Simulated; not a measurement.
# Ge2HCaHo2Te6, a composed functional: a self-consistent calculation at fixed positions

Program: an electronic-structure code (development build), plane waves with its own PAW datasets. The cell is a stack of two films. It was generated, and needn't be a real material.

## Input

Lengths are in Å, energies in eV and positions fractional. Keys for the starting density, mixing and convergence are left out.

```yaml
crystal:
  lattice:
    - [4.24585, 0.04955, 0.045095]
    - [0.053344, 4.471843, 0.038163]
    - [0.173025, 0.136014, 15.998762]
  atoms:
    - { symbol: Ge, position: [0.651352, 0.115196, 0.043837] }
    - { symbol: H, position: [0.678792, 0.491985, 0.041794] }
    - { symbol: Ge, position: [0.689779, 0.973351, 0.19887] }
    - { symbol: Ca, position: [0.125624, 0.580752, 0.118873] }
    - { symbol: Ho, position: [0.820114, 0.515755, 0.914168] }
    - { symbol: Ho, position: [0.365227, 0.055192, 0.681728] }
    - { symbol: Te, position: [0.804316, 0.502029, 0.727945] }
    - { symbol: Te, position: [0.291661, 0.962026, 0.86091] }
    - { symbol: Te, position: [0.323937, 0.498549, 0.528141] }
    - { symbol: Te, position: [0.786041, 0.509926, 0.31245] }
    - { symbol: Te, position: [0.321636, 0.052534, 0.31055] }
    - { symbol: Te, position: [0.839231, 0.018774, 0.525525] }
kpoints:
  mp_grid: { grid: [4, 4, 2], shift: [0.0, 0.5, 0.0] }
magnetization:
  spin_polarized: false
scf:
  occupations: { method: fermi_dirac, width: 0.0602 }
  lower_state_search: standard
hamiltonian:
  pseudopotentials: { kind: paw }
  xc: { exchange: r2scan, correlation: pbesol }
basis:
  ecutwfc: 500
```

## Result

- Free energy: -75166.9434 eV per cell, -6263.9119 eV per atom (its zero depends on the PAW datasets)
- Energy extrapolated to zero smearing: -75166.7273 eV per cell
- Valence electrons: 177
- k-points at the start of the run: 16
- Spin: not polarised

Electrons near each atom are the smooth valence density's integral over a sphere (radii in Å: Ge 1.40, H 0.66, Ca 1.40, Ho 1.40, Te 1.40). The spheres may overlap, only waves up to 11 Å⁻¹ are summed, and the values aren't ionic charges.

| Atom | Electrons |
|---|---|
| Ge 1 | 13.01 |
| H 2 | 0.71 |
| Ge 3 | 13.18 |
| Ca 4 | 8.39 |
| Ho 5 | 18.91 |
| Ho 6 | 18.90 |
| Te 7 | 14.32 |
| Te 8 | 14.28 |
| Te 9 | 14.07 |
| Te 10 | 14.09 |
| Te 11 | 14.21 |
| Te 12 | 14.08 |

Long-wave Fourier components of the smooth valence density, as its integral over the cell times exp(-iG·r), in electrons:

| h k l | d, Å | Re | Im |
|---|---|---|---|
| 0 0 1 | 15.994 | 0.01 | 9.44 |
| 0 0 2 | 7.997 | -11.4 | -0.49 |
| 0 0 3 | 5.331 | 5.05 | 21.5 |
| 0 1 0 | 4.470 | 11.0 | -7.99 |
| 0 1 1 | 4.324 | -2.85 | -1.75 |
| 0 1 -1 | 4.287 | -5.50 | 9.56 |
| 1 0 0 | 4.244 | -10.6 | 18.3 |
| 1 0 1 | 4.124 | 14.9 | 18.2 |
| 1 0 -1 | 4.081 | -8.07 | 17.7 |
| 0 0 4 | 3.999 | 8.20 | -7.27 |
| 0 1 2 | 3.930 | -16.4 | -18.9 |
| 0 1 -2 | 3.875 | -4.28 | 12.5 |
| 1 0 2 | 3.782 | 4.96 | 14.0 |
| 1 0 -2 | 3.717 | 9.42 | -4.40 |

This state isn't known to be the ground state.
